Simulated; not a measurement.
# Eu2Lu2CuTe6, r2SCAN: a self-consistent calculation at fixed positions

Program: an electronic-structure code (development build), plane waves with its own PAW datasets. The cell is a crystal's, with a point defect. It was generated, and needn't be a real material.

## Input

Lengths are in Å, energies in eV and positions fractional. Keys for the starting density, mixing and convergence are left out.

```yaml
crystal:
  lattice:
    - [4.342136, -0.022016, -0.022648]
    - [2.207698, -7.182892, -0.039059]
    - [0.05864, -0.043162, -11.253051]
  atoms:
    - { symbol: Eu, position: [0.720031, 0.51981, 0.736287] }
    - { symbol: Eu, position: [0.226184, 0.475905, 0.238093] }
    - { symbol: Lu, position: [0.024472, 0.005543, 0.99753] }
    - { symbol: Lu, position: [0.013789, 0.005894, 0.509928] }
    - { symbol: Cu, position: [0.523728, 0.935121, 0.266197] }
    - { symbol: Te, position: [0.064946, 0.850899, 0.748288] }
    - { symbol: Te, position: [0.898659, 0.177884, 0.231939] }
    - { symbol: Te, position: [0.349355, 0.272088, 0.940435] }
    - { symbol: Te, position: [0.677185, 0.740039, 0.437668] }
    - { symbol: Te, position: [0.632988, 0.717379, 0.040797] }
    - { symbol: Te, position: [0.370572, 0.31666, 0.562688] }
kpoints:
  mp_grid: { grid: [4, 3, 2], shift: [0.5, 0.0, 0.5] }
magnetization:
  spin_polarized: false
scf:
  occupations: { method: fermi_dirac }
  lower_state_search: standard
hamiltonian:
  pseudopotentials: { kind: paw }
  xc: r2scan
basis:
  ecutwfc: 500
```

## Result

- Free energy: -95647.9486 eV per cell, -8695.2681 eV per atom (its zero depends on the PAW datasets)
- Energy extrapolated to zero smearing: -95647.8329 eV per cell
- Valence electrons: 199
- k-points at the start of the run: 12
- Spin: not polarised

Electrons near each atom are the smooth valence density's integral over a sphere (radii in Å: Eu 1.40, Lu 1.40, Cu 1.40, Te 1.40). The spheres may overlap, only waves up to 11 Å⁻¹ are summed, and the values aren't ionic charges.

| Atom | Electrons |
|---|---|
| Eu 1 | 14.58 |
| Eu 2 | 14.62 |
| Lu 3 | 22.82 |
| Lu 4 | 22.71 |
| Cu 5 | 18.42 |
| Te 6 | 14.26 |
| Te 7 | 14.28 |
| Te 8 | 14.22 |
| Te 9 | 14.28 |
| Te 10 | 14.19 |
| Te 11 | 14.20 |

Long-wave Fourier components of the smooth valence density, as its integral over the cell times exp(-iG·r), in electrons:

| h k l | d, Å | Re | Im |
|---|---|---|---|
| 0 0 1 | 11.252 | 0.36 | -14.7 |
| 0 1 0 | 7.171 | 36.0 | 4.77 |
| 0 1 1 | 6.069 | -1.16 | -17.2 |
| 0 1 -1 | 6.027 | 2.48 | 10.7 |
| 0 0 2 | 5.626 | 13.3 | -3.78 |
| 0 1 2 | 4.443 | 23.8 | 2.43 |
| 0 1 -2 | 4.410 | 35.9 | -11.4 |
| 1 1 0 | 4.167 | 10.9 | -6.60 |
| 1 0 0 | 4.144 | 14.9 | 0.99 |
| 1 1 1 | 3.924 | -2.79 | 15.9 |
| 1 0 1 | 3.898 | 4.89 | 8.30 |
| 1 1 -1 | 3.893 | 5.06 | -27.6 |
| 1 0 -1 | 3.879 | -2.76 | -18.0 |
| 0 0 3 | 3.751 | 6.56 | 21.2 |

This state isn't known to be the ground state.
